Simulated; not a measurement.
# I6B2, r2SCAN with spin-orbit coupling: a self-consistent calculation at fixed positions

Program: an electronic-structure code (development build), plane waves with its own PAW datasets. The cell is a known structure type with other elements put in, at an estimated volume. It was generated, and needn't be a real material.

## Input

Lengths are in Å, energies in eV and positions fractional. Keys for the starting density, mixing and convergence are left out.

```yaml
crystal:
  lattice:
    - [7.064486, 0.0, 0.0]
    - [-3.532243, 6.118026, 0.0]
    - [-3.532243, 2.039342, 7.299493]
  atoms:
    - { symbol: I, position: [0.75836, 0.90844, 0.2579] }
    - { symbol: I, position: [0.09156, 0.59202, 0.2579] }
    - { symbol: I, position: [0.40798, 0.24164, 0.2579] }
    - { symbol: I, position: [0.24164, 0.09156, 0.7421] }
    - { symbol: I, position: [0.90844, 0.40798, 0.7421] }
    - { symbol: I, position: [0.59202, 0.75836, 0.7421] }
    - { symbol: B, position: [0.05269, 0.94731, 0.15797] }
    - { symbol: B, position: [0.94731, 0.05269, 0.84203] }
kpoints:
  mp_grid: { grid: [3, 3, 3], shift: [0.0, 0.0, 0.0] }
magnetization:
  noncollinear: true
  spin_orbit: true
scf:
  occupations: { method: cold, width: 0.1054 }
hamiltonian:
  pseudopotentials: { kind: paw_fr }
  xc: r2scan
basis:
  ecutwfc: 500
```

## Result

- Free energy: -45407.0659 eV per cell, -5675.8832 eV per atom (its zero depends on the PAW datasets)
- Energy extrapolated to zero smearing: -45407.0644 eV per cell
- Valence electrons: 108
- k-points at the start of the run: 14
- Spin: spinor wavefunctions, with every site's spin moment under 0.01 μB

Electrons near each atom are the smooth valence density's integral over a sphere (radii in Å: I 1.40, B 1.15). The spheres may overlap, only waves up to 11 Å⁻¹ are summed, and the values aren't ionic charges.

| Atom | Electrons |
|---|---|
| I 1 | 14.99 |
| I 2 | 14.99 |
| I 3 | 14.99 |
| I 4 | 14.99 |
| I 5 | 14.99 |
| I 6 | 14.99 |
| B 7 | 2.24 |
| B 8 | 2.24 |

Long-wave Fourier components of the smooth valence density, as its integral over the cell times exp(-iG·r), in electrons:

| h k l | d, Å | Re | Im |
|---|---|---|---|
| 0 0 1 | 7.300 | -1.74 | 0.00 |
| 0 1 0 | 5.892 | 5.93 | 0.00 |
| 1 0 0 | 5.892 | 5.93 | 0.00 |
| 1 -1 -1 | 5.892 | 5.93 | 0.00 |
| 0 1 1 | 5.341 | 5.91 | 0.00 |
| 1 0 -1 | 5.341 | 5.91 | 0.00 |
| 1 -1 0 | 5.341 | 5.91 | 0.00 |
| 0 1 -1 | 4.080 | -1.58 | 0.00 |
| 1 -1 -2 | 4.080 | -1.57 | 0.00 |
| 1 0 1 | 4.080 | -1.58 | 0.00 |
| 0 0 2 | 3.650 | -70.8 | 0.00 |
| 0 1 2 | 3.561 | -1.75 | 0.00 |
| 1 0 -2 | 3.561 | -1.75 | 0.00 |
| 1 -1 1 | 3.561 | -1.75 | 0.00 |

This state isn't known to be the ground state.
